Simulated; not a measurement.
# Ru2Tb2Si2, a composed functional: a self-consistent calculation at fixed positions

Program: an electronic-structure code (development build), plane waves with its own PAW datasets. The cell is a known structure type with other elements put in, then strained and with its atoms displaced. It was generated, and needn't be a real material.

## Input

Lengths are in Å, energies in eV and positions fractional. Keys for the starting density, mixing and convergence are left out.

```yaml
crystal:
  lattice:
    - [4.008853, -0.019464, 0.007683]
    - [-0.019464, 4.01778, -0.00404]
    - [0.01261, -0.006631, 6.613074]
  atoms:
    - { symbol: Ru, position: [0.739375, 0.270091, 0.983132] }
    - { symbol: Ru, position: [0.273326, 0.733542, 0.009659] }
    - { symbol: Tb, position: [0.251569, 0.278961, 0.662355] }
    - { symbol: Tb, position: [0.755293, 0.78938, 0.321925] }
    - { symbol: Si, position: [0.229603, 0.263063, 0.166449] }
    - { symbol: Si, position: [0.8004, 0.750867, 0.826744] }
kpoints:
  mp_grid: { grid: [5, 5, 3], shift: [0.0, 0.0, 0.0] }
magnetization:
  spin_polarized: false
scf:
  occupations: { method: fermi_dirac }
  lower_state_search: "off"
hamiltonian:
  pseudopotentials: { kind: paw }
  xc: { exchange: { slater: 0.76, rpbe: 0.24 }, correlation: lda }
basis:
  ecutwfc: 420
```

## Result

- Free energy: -32443.4226 eV per cell, -5407.2371 eV per atom (its zero depends on the PAW datasets)
- Energy extrapolated to zero smearing: -32442.6135 eV per cell
- Valence electrons: 78
- k-points at the start of the run: 38
- Spin: not polarised

Electrons near each atom are the smooth valence density's integral over a sphere (radii in Å: Ru 1.40, Tb 1.40, Si 1.40). The spheres may overlap, only waves up to 11 Å⁻¹ are summed, and the values aren't ionic charges.

| Atom | Electrons |
|---|---|
| Ru 1 | 15.85 |
| Ru 2 | 15.88 |
| Tb 3 | 17.01 |
| Tb 4 | 17.03 |
| Si 5 | 4.33 |
| Si 6 | 4.30 |

Long-wave Fourier components of the smooth valence density, as its integral over the cell times exp(-iG·r), in electrons:

| h k l | d, Å | Re | Im |
|---|---|---|---|
| 0 0 1 | 6.613 | 15.5 | -0.09 |
| 0 1 0 | 4.018 | -2.04 | -0.16 |
| 1 0 0 | 4.009 | -1.26 | 0.00 |
| 0 1 -1 | 3.437 | -23.8 | 5.99 |
| 1 0 1 | 3.434 | 15.9 | 0.88 |
| 0 1 1 | 3.431 | 18.3 | -3.61 |
| 1 0 -1 | 3.422 | -20.1 | 1.28 |
| 0 0 2 | 3.307 | 5.63 | -0.46 |
| 1 -1 0 | 2.852 | 5.82 | 4.71 |
| 1 1 0 | 2.824 | -5.12 | 4.53 |
| 1 -1 1 | 2.622 | -24.5 | -2.23 |
| 1 -1 -1 | 2.615 | -26.7 | -0.62 |
| 1 1 1 | 2.598 | 26.4 | -2.35 |
| 1 1 -1 | 2.596 | 25.0 | -3.70 |

This state isn't known to be the ground state.
